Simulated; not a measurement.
# In8Na8, r2SCAN: a self-consistent calculation at fixed positions

Program: an electronic-structure code (development build), plane waves with its own PAW datasets. The cell is a slab in vacuum. It was generated, and needn't be a real material.

## Input

Lengths are in Å, energies in eV and positions fractional. Keys for the starting density, mixing and convergence are left out.

```yaml
crystal:
  lattice:
    - [5.22452, 0.0, 0.0]
    - [2.422415, 4.574923, 0.0]
    - [0.0, 0.0, 32.29379943]
  atoms:
    - { symbol: In, position: [0.06033, 0.05637, 0.26320842] }
    - { symbol: In, position: [0.362573, 0.400102, 0.3879828] }
    - { symbol: In, position: [0.614443, 0.775326, 0.52735785] }
    - { symbol: In, position: [0.042356, 0.109774, 0.63983472] }
    - { symbol: In, position: [0.345215, 0.361065, 0.29719486] }
    - { symbol: In, position: [0.642347, 0.687196, 0.43698006] }
    - { symbol: In, position: [0.056532, 0.080556, 0.55754075] }
    - { symbol: In, position: [0.306854, 0.486964, 0.67071347] }
    - { symbol: Na, position: [0.742262, 0.70547, 0.32559956] }
    - { symbol: Na, position: [0.027526, 0.024781, 0.45037919] }
    - { symbol: Na, position: [0.328575, 0.512103, 0.58919686] }
    - { symbol: Na, position: [0.678533, 0.78535, 0.71123515] }
    - { symbol: Na, position: [0.02145, 0.037824, 0.35709353] }
    - { symbol: Na, position: [0.4078, 0.490234, 0.48374602] }
    - { symbol: Na, position: [0.709082, 0.714819, 0.60484131] }
    - { symbol: Na, position: [0.024653, 0.099741, 0.73679158] }
kpoints:
  mp_grid: { grid: [4, 4, 1], shift: [0.0, 0.5, 0.0] }
magnetization:
  spin_polarized: false
scf:
  occupations: { method: fermi_dirac, width: 0.0701 }
  lower_state_search: "off"
hamiltonian:
  pseudopotentials: { kind: paw }
  xc: r2scan
efield:
  axis: 3
  dipole_correction: true
basis:
  ecutwfc: 500
```

## Result

- Free energy: -56801.8421 eV per cell, -3550.1151 eV per atom (its zero depends on the PAW datasets)
- Energy extrapolated to zero smearing: -56801.7964 eV per cell
- Valence electrons: 176
- k-points at the start of the run: 8
- Spin: not polarised

Electrons near each atom are the smooth valence density's integral over a sphere (radii in Å: In 1.40, Na 1.40). The spheres may overlap, only waves up to 11 Å⁻¹ are summed, and the values aren't ionic charges.

| Atom | Electrons |
|---|---|
| In 1 | 11.33 |
| In 2 | 11.43 |
| In 3 | 11.56 |
| In 4 | 11.52 |
| In 5 | 11.44 |
| In 6 | 11.51 |
| In 7 | 11.55 |
| In 8 | 11.45 |
| Na 9 | 8.28 |
| Na 10 | 8.32 |
| Na 11 | 8.44 |
| Na 12 | 8.24 |
| Na 13 | 8.31 |
| Na 14 | 8.50 |
| Na 15 | 8.44 |
| Na 16 | 8.20 |

Long-wave Fourier components of the smooth valence density, as its integral over the cell times exp(-iG·r), in electrons:

| h k l | d, Å | Re | Im |
|---|---|---|---|
| 0 0 1 | 32.294 | -111 | -1.28 |
| 0 0 2 | 16.147 | -1.59 | -4.47 |
| 0 0 3 | 10.765 | 36.4 | 9.42 |
| 0 0 4 | 8.073 | -0.88 | -4.54 |
| 0 0 5 | 6.459 | -15.2 | -4.34 |
| 0 0 6 | 5.382 | -8.50 | 6.89 |
| 1 0 0 | 4.617 | 5.70 | -13.4 |
| 0 0 7 | 4.613 | 20.6 | -3.89 |
| 0 1 0 | 4.575 | 2.60 | 4.96 |
| 1 0 1 | 4.571 | 0.89 | 8.19 |
| 1 0 -1 | 4.571 | 9.51 | 1.92 |
| 0 1 1 | 4.530 | -3.70 | -9.43 |
| 0 1 -1 | 4.530 | 12.7 | -11.9 |
| 1 1 0 | 4.455 | 16.4 | -15.3 |

This state isn't known to be the ground state.
